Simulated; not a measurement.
# Sb2Au2Eu2Zn2P2Yb, a composed functional: a self-consistent calculation at fixed positions

Program: an electronic-structure code (development build), plane waves with its own PAW datasets. The cell is a stack of two films. It was generated, and needn't be a real material.

## Input

Lengths are in Å, energies in eV and positions fractional. Keys for the starting density, mixing and convergence are left out.

```yaml
crystal:
  lattice:
    - [4.456361, 0.080249, -0.054417]
    - [2.297676, 3.915582, -0.091697]
    - [-0.202107, -0.276569, 16.663397]
  atoms:
    - { symbol: Sb, position: [0.325537, 0.717348, 0.234165] }
    - { symbol: Sb, position: [0.661316, 0.067944, 0.53263] }
    - { symbol: Au, position: [0.295058, 0.758613, 0.541398] }
    - { symbol: Au, position: [0.616448, 0.051313, 0.205755] }
    - { symbol: Eu, position: [0.007068, 0.37173, 0.082608] }
    - { symbol: Eu, position: [0.969308, 0.342616, 0.385117] }
    - { symbol: Zn, position: [0.060525, 0.356101, 0.656686] }
    - { symbol: Zn, position: [0.324582, 0.831464, 0.921976] }
    - { symbol: P, position: [0.146589, 0.316314, 0.884988] }
    - { symbol: P, position: [0.429613, 0.735312, 0.674793] }
    - { symbol: Yb, position: [0.743179, 0.051192, 0.774439] }
kpoints:
  mp_grid: { grid: [5, 5, 1], shift: [0.0, 0.5, 0.0] }
magnetization:
  spin_polarized: false
scf:
  occupations: { method: fermi_dirac, width: 0.0288 }
  lower_state_search: "off"
hamiltonian:
  pseudopotentials: { kind: paw }
  xc:
    exchange: { pbe: { weight: 1.0, kappa: 0.931, mu: 0.2222 } }
    correlation: pbe
basis:
  ecutwfc: 420
```

## Result

- Free energy: -78786.4365 eV per cell, -7162.4033 eV per atom (its zero depends on the PAW datasets)
- Energy extrapolated to zero smearing: -78786.3659 eV per cell
- Valence electrons: 160
- k-points at the start of the run: 13
- Spin: not polarised

Electrons near each atom are the smooth valence density's integral over a sphere (radii in Å: Sb 1.40, Au 1.40, Eu 1.40, Zn 1.40, P 1.39, Yb 1.40). The spheres may overlap, only waves up to 11 Å⁻¹ are summed, and the values aren't ionic charges.

| Atom | Electrons |
|---|---|
| Sb 1 | 13.27 |
| Sb 2 | 13.34 |
| Au 3 | 18.23 |
| Au 4 | 18.02 |
| Eu 5 | 14.65 |
| Eu 6 | 14.63 |
| Zn 7 | 11.20 |
| Zn 8 | 11.34 |
| P 9 | 4.60 |
| P 10 | 4.73 |
| Yb 11 | 21.98 |

Long-wave Fourier components of the smooth valence density, as its integral over the cell times exp(-iG·r), in electrons:

| h k l | d, Å | Re | Im |
|---|---|---|---|
| 0 0 1 | 16.653 | -15.0 | 2.29 |
| 0 0 2 | 8.326 | -12.3 | -17.8 |
| 0 0 3 | 5.551 | -26.0 | 12.6 |
| 0 0 4 | 4.163 | 15.4 | -2.10 |
| 1 1 0 | 3.921 | 3.20 | -1.26 |
| 0 1 0 | 3.872 | 22.4 | -7.42 |
| 1 1 -1 | 3.849 | 1.54 | -9.51 |
| 1 0 0 | 3.803 | 0.90 | 0.39 |
| 0 1 -1 | 3.799 | 0.08 | -15.4 |
| 1 1 1 | 3.785 | -19.4 | 3.99 |
| 0 1 1 | 3.745 | 0.75 | 11.4 |
| 1 0 -1 | 3.711 | 7.44 | -3.01 |
| 1 0 1 | 3.704 | -5.56 | 2.80 |
| 1 1 -2 | 3.599 | -5.39 | -33.1 |

This state isn't known to be the ground state.
